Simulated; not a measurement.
# Pt2Si2Yb, PBE0: a self-consistent calculation at fixed positions

Program: an electronic-structure code (development build), plane waves with its own PAW datasets. The cell matches entry 1538211 of the Crystallography Open Database, at 1.016 times its volume per atom.

## Input

Lengths are in Å, energies in eV and positions fractional. Keys for the starting density, mixing and convergence are left out.

```yaml
crystal:
  lattice:
    - [-2.07183581, 2.07183581, 4.98047796]
    - [2.07183581, -2.07183581, 4.98047796]
    - [2.07183581, 2.07183581, -4.98047796]
  atoms:
    - { symbol: Pt, position: [0.75, 0.25, 0.5] }
    - { symbol: Pt, position: [0.25, 0.75, 0.5] }
    - { symbol: Si, position: [0.375, 0.375, 0.0] }
    - { symbol: Si, position: [0.625, 0.625, 0.0] }
    - { symbol: Yb, position: [0.0, 0.0, 0.0], spin: 1.0 }
kpoints:
  mp_grid: { grid: [3, 3, 4], shift: [0, 0, 0] }
magnetization:
  spin_polarized: true
scf:
  occupations: { method: fermi_dirac, width: 0.015 }
hamiltonian:
  pseudopotentials: { kind: paw }
  xc: pbe0
basis:
  ecutwfc: 420
```

## Result

The hybrid ran on the mesh above. Its free energy and density were then corrected to a 5×5×6 mesh, by adding the change that a PBE run showed between the two meshes.

- Free energy: -40114.1086 eV per cell, -8022.8217 eV per atom (its zero depends on the PAW datasets)
- Valence electrons: 68
- k-points at the start of the run: 14
- Spin: collinear
- Total spin moment of the cell: about -0.1 μB

Electrons near each atom are the smooth valence density's integral over a sphere (radii in Å: Pt 1.40, Si 1.40, Yb 1.40). The spheres may overlap, only waves up to 11 Å⁻¹ are summed, and the values aren't ionic charges. The spin moments are the program's own, from other spheres that don't overlap.

| Atom | Electrons | Spin moment, μB |
|---|---|---|
| Pt 1 | 17.33 | -0.02 |
| Pt 2 | 17.33 | -0.02 |
| Si 3 | 3.85 | -0.01 |
| Si 4 | 3.85 | -0.01 |
| Yb 5 | 22.11 | -0.01 |

Long-wave Fourier components of the smooth valence density, as its integral over the cell times exp(-iG·r), in electrons:

| h k l | d, Å | Re | Im |
|---|---|---|---|
| 1 1 -1 | 4.981 | -9.19 | 0.00 |
| 1 0 -1 | 3.826 | 16.1 | 0.00 |
| 0 1 0 | 3.826 | 16.1 | 0.00 |
| 0 1 -1 | 3.826 | 16.1 | 0.00 |
| 1 0 0 | 3.826 | 16.1 | 0.00 |
| 1 -1 0 | 2.930 | -3.05 | 0.00 |
| 0 0 1 | 2.930 | -3.05 | 0.00 |
| 1 2 -2 | 2.591 | 15.9 | 0.00 |
| 1 2 -1 | 2.591 | 15.9 | 0.00 |
| 2 1 -2 | 2.591 | 15.9 | 0.00 |
| 2 1 -1 | 2.591 | 15.9 | 0.00 |
| 0 2 -1 | 2.525 | 32.8 | 0.00 |
| 1 1 0 | 2.525 | 32.8 | 0.00 |
| 1 1 -2 | 2.525 | 32.8 | 0.00 |

This state isn't known to be the ground state.
